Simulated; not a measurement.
# BrCs, PBE: a self-consistent calculation at fixed positions

Program: an electronic-structure code (development build), plane waves with its own PAW datasets. The system is an isolated atom, molecule or cluster in a periodic box.

## Input

Lengths are in Å, energies in eV and positions fractional. Keys for the starting density, mixing and convergence are left out.

```yaml
crystal:
  lattice:
    - [9.546791, 0.0, 0.0]
    - [0.0, 8.683322, 0.0]
    - [0.0, 0.0, 8.168406]
  atoms:
    - { symbol: Br, position: [0.09487, 0.410177, 0.741215] }
    - { symbol: Cs, position: [0.009272, 0.031885, 0.801747] }
kpoints:
  mp_grid: { grid: [1, 1, 1], shift: [0.0, 0.0, 0.0] }
magnetization:
  spin_polarized: false
scf:
  occupations: { method: fermi_dirac }
  lower_state_search: "off"
hamiltonian:
  pseudopotentials: { kind: paw }
  xc: pbe
basis:
  ecutwfc: 420
```

## Result

- Free energy: -8456.0683 eV per cell, -4228.0341 eV per atom (its zero depends on the PAW datasets)
- Energy extrapolated to zero smearing: -8456.0683 eV per cell
- Valence electrons: 16
- k-points at the start of the run: 1
- Spin: not polarised

Electrons near each atom are the smooth valence density's integral over a sphere (radii in Å: Br 1.40, Cs 1.40). The spheres may overlap, only waves up to 11 Å⁻¹ are summed, and the values aren't ionic charges.

| Atom | Electrons |
|---|---|
| Br 1 | 6.04 |
| Cs 2 | 6.67 |

Long-wave Fourier components of the smooth valence density, as its integral over the cell times exp(-iG·r), in electrons:

| h k l | d, Å | Re | Im |
|---|---|---|---|
| 1 0 0 | 9.547 | 13.2 | -4.36 |
| 0 1 0 | 8.683 | 1.28 | -5.18 |
| 0 0 1 | 8.168 | 1.93 | 13.6 |
| 1 1 0 | 6.424 | 0.13 | -1.54 |
| 1 -1 0 | 6.424 | 4.08 | 6.64 |
| 1 0 1 | 6.207 | 5.57 | 11.3 |
| 1 0 -1 | 6.207 | -1.95 | -11.1 |
| 0 1 1 | 5.950 | 6.69 | 0.66 |
| 0 1 -1 | 5.950 | -2.17 | -1.10 |
| 1 1 1 | 5.049 | 3.35 | -0.56 |
| 1 1 -1 | 5.049 | 0.81 | -0.35 |
| 1 -1 1 | 5.049 | -3.77 | 3.30 |
| 1 -1 -1 | 5.049 | 7.68 | -3.32 |
| 2 0 0 | 4.773 | 7.47 | -5.42 |

This state isn't known to be the ground state.
